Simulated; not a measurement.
# MoYBa2O6, PBE +U: a self-consistent calculation at fixed positions

Program: an electronic-structure code (development build), plane waves with its own PAW datasets. The cell is a known structure type with other elements put in, at an estimated volume. It was generated, and needn't be a real material.

## Input

Lengths are in Å, energies in eV and positions fractional. Keys for the starting density, mixing and convergence are left out.

```yaml
crystal:
  lattice:
    - [0.0, 4.23618858, 4.23618858]
    - [4.23618858, 0.0, 4.23618858]
    - [4.23618858, 4.23618858, 0.0]
  atoms:
    - { symbol: Mo, position: [0.0, 0.0, 0.0], spin: 1.0 }
    - { symbol: "Y", position: [0.5, 0.5, 0.5] }
    - { symbol: Ba, position: [0.25, 0.25, 0.25] }
    - { symbol: Ba, position: [0.75, 0.75, 0.75] }
    - { symbol: O, position: [0.763208301, 0.236791699, 0.236791699] }
    - { symbol: O, position: [0.236791699, 0.763208301, 0.763208301] }
    - { symbol: O, position: [0.236791699, 0.763208301, 0.236791699] }
    - { symbol: O, position: [0.763208301, 0.236791699, 0.763208301] }
    - { symbol: O, position: [0.236791699, 0.236791699, 0.763208301] }
    - { symbol: O, position: [0.763208301, 0.763208301, 0.236791699] }
kpoints:
  mp_grid: { grid: [4, 4, 4], shift: [0.0, 0.0, 0.0] }
magnetization:
  spin_polarized: true
scf:
  occupations: { method: fermi_dirac }
hamiltonian:
  pseudopotentials: { kind: paw }
  xc: pbe
  hubbard:
    projectors: all-electron-ortho-atomic
    sites: [{ species: Mo, l: d, u_eff: 2.27 }]
basis:
  ecutwfc: 420
```

## Result

- Free energy: -24119.0301 eV per cell, -2411.9030 eV per atom (its zero depends on the PAW datasets)
- Energy extrapolated to zero smearing: -24119.0089 eV per cell
- Valence electrons: 81
- k-points at the start of the run: 36 (the crystal's symmetry wasn't imposed)
- Spin: collinear
- Total spin moment of the cell: about 1.0 μB

Electrons near each atom are the smooth valence density's integral over a sphere (radii in Å: Mo 1.40, Y 1.40, Ba 1.40, O 0.95). The spheres may overlap, only waves up to 11 Å⁻¹ are summed, and the values aren't ionic charges. The spin moments are the program's own, from other spheres that don't overlap.

| Atom | Electrons | Spin moment, μB |
|---|---|---|
| Mo 1 | 13.10 | 0.57 |
| Y 2 | 9.20 | 0.01 |
| Ba 3 | 7.35 | 0.01 |
| Ba 4 | 7.35 | 0.01 |
| O 5 | 5.69 | -0.01 |
| O 6 | 5.69 | -0.01 |
| O 7 | 5.69 | -0.01 |
| O 8 | 5.69 | -0.01 |
| O 9 | 5.69 | -0.01 |
| O 10 | 5.69 | -0.01 |

Eigenvalues of the Hubbard occupation matrices (spin up; spin down):

- Mo 1 4d: 0.40 0.40 0.42 0.42 0.88; 0.26 0.30 0.30 0.38 0.38

Long-wave Fourier components of the smooth valence density, as its integral over the cell times exp(-iG·r), in electrons:

| h k l | d, Å | Re | Im |
|---|---|---|---|
| 0 0 1 | 4.891 | 5.47 | 0.00 |
| 0 1 0 | 4.891 | 5.46 | 0.00 |
| 1 0 0 | 4.891 | 5.47 | 0.00 |
| 1 1 1 | 4.891 | 5.47 | 0.00 |
| 0 1 1 | 4.236 | 16.7 | 0.00 |
| 1 0 1 | 4.236 | 16.7 | 0.00 |
| 1 1 0 | 4.236 | 16.7 | 0.00 |
| 0 1 -1 | 2.995 | 10.7 | 0.00 |
| 1 0 -1 | 2.995 | 10.8 | 0.00 |
| 1 1 2 | 2.995 | 10.8 | 0.00 |
| 1 2 1 | 2.995 | 10.7 | 0.00 |
| 1 -1 0 | 2.995 | 10.7 | 0.00 |
| 2 1 1 | 2.995 | 10.8 | 0.00 |
| 0 1 2 | 2.554 | 1.30 | 0.00 |

This state isn't known to be the ground state.
